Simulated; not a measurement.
# Se4HgIn2, PBE: a self-consistent calculation at fixed positions

Program: an electronic-structure code (development build), plane waves with its own PAW datasets. The cell is strained, with displaced atoms. It was generated, and needn't be a real material.

## Input

Lengths are in Å, energies in eV and positions fractional. Keys for the starting density, mixing and convergence are left out.

```yaml
crystal:
  lattice:
    - [0.045643, 5.988539, -0.016513]
    - [5.605409, 0.045643, -0.096817]
    - [2.924627, 3.033994, -6.220512]
  atoms:
    - { symbol: Se, position: [0.364549, 0.415358, 0.744109] }
    - { symbol: Se, position: [0.608582, 0.076205, 0.240542] }
    - { symbol: Se, position: [0.879943, 0.830759, 0.693988] }
    - { symbol: Se, position: [0.132953, 0.681226, 0.263892] }
    - { symbol: Hg, position: [0.014014, 0.01406, 0.965908] }
    - { symbol: In, position: [0.741163, 0.259725, 0.507472] }
    - { symbol: In, position: [0.483428, 0.515737, 0.988494] }
kpoints:
  mp_grid: { grid: [4, 4, 3], shift: [0.5, 0.0, 0.0] }
magnetization:
  spin_polarized: false
scf:
  occupations: { method: fermi_dirac }
  lower_state_search: "off"
hamiltonian:
  pseudopotentials: { kind: paw }
  xc: pbe
basis:
  ecutwfc: 420
```

## Result

- Free energy: -46887.7645 eV per cell, -6698.2521 eV per atom (its zero depends on the PAW datasets)
- Energy extrapolated to zero smearing: -46887.7638 eV per cell
- Valence electrons: 110
- k-points at the start of the run: 24
- Spin: not polarised

Electrons near each atom are the smooth valence density's integral over a sphere (radii in Å: Se 1.40, Hg 1.40, In 1.40). The spheres may overlap, only waves up to 11 Å⁻¹ are summed, and the values aren't ionic charges.

| Atom | Electrons |
|---|---|
| Se 1 | 15.10 |
| Se 2 | 14.91 |
| Se 3 | 15.00 |
| Se 4 | 14.92 |
| Hg 5 | 18.63 |
| In 6 | 11.37 |
| In 7 | 11.52 |

Long-wave Fourier components of the smooth valence density, as the integral over the cell of the density times exp(-iG·r), in electrons:

| h k l | d, Å | Re | Im |
|---|---|---|---|
| 0 0 1 | 6.161 | 11.3 | 4.20 |
| 1 0 1 | 5.396 | 1.89 | -9.86 |
| 1 0 0 | 5.375 | 5.29 | 5.45 |
| 0 1 1 | 5.165 | 8.48 | -4.82 |
| 0 1 0 | 5.037 | 6.97 | 0.49 |
| 1 1 1 | 4.123 | 14.7 | -3.73 |
| 1 -1 0 | 4.060 | 14.6 | -0.29 |
| 1 1 2 | 3.472 | 38.0 | -35.1 |
| 1 -1 -1 | 3.422 | 27.4 | -43.5 |
| 1 0 2 | 3.395 | 14.6 | 12.1 |
| 1 1 0 | 3.383 | 29.2 | 41.9 |
| 1 0 -1 | 3.379 | 1.80 | -15.2 |
| 0 1 2 | 3.366 | 7.28 | -15.8 |
| 1 -1 1 | 3.358 | 24.0 | 51.2 |

This state isn't known to be the ground state.
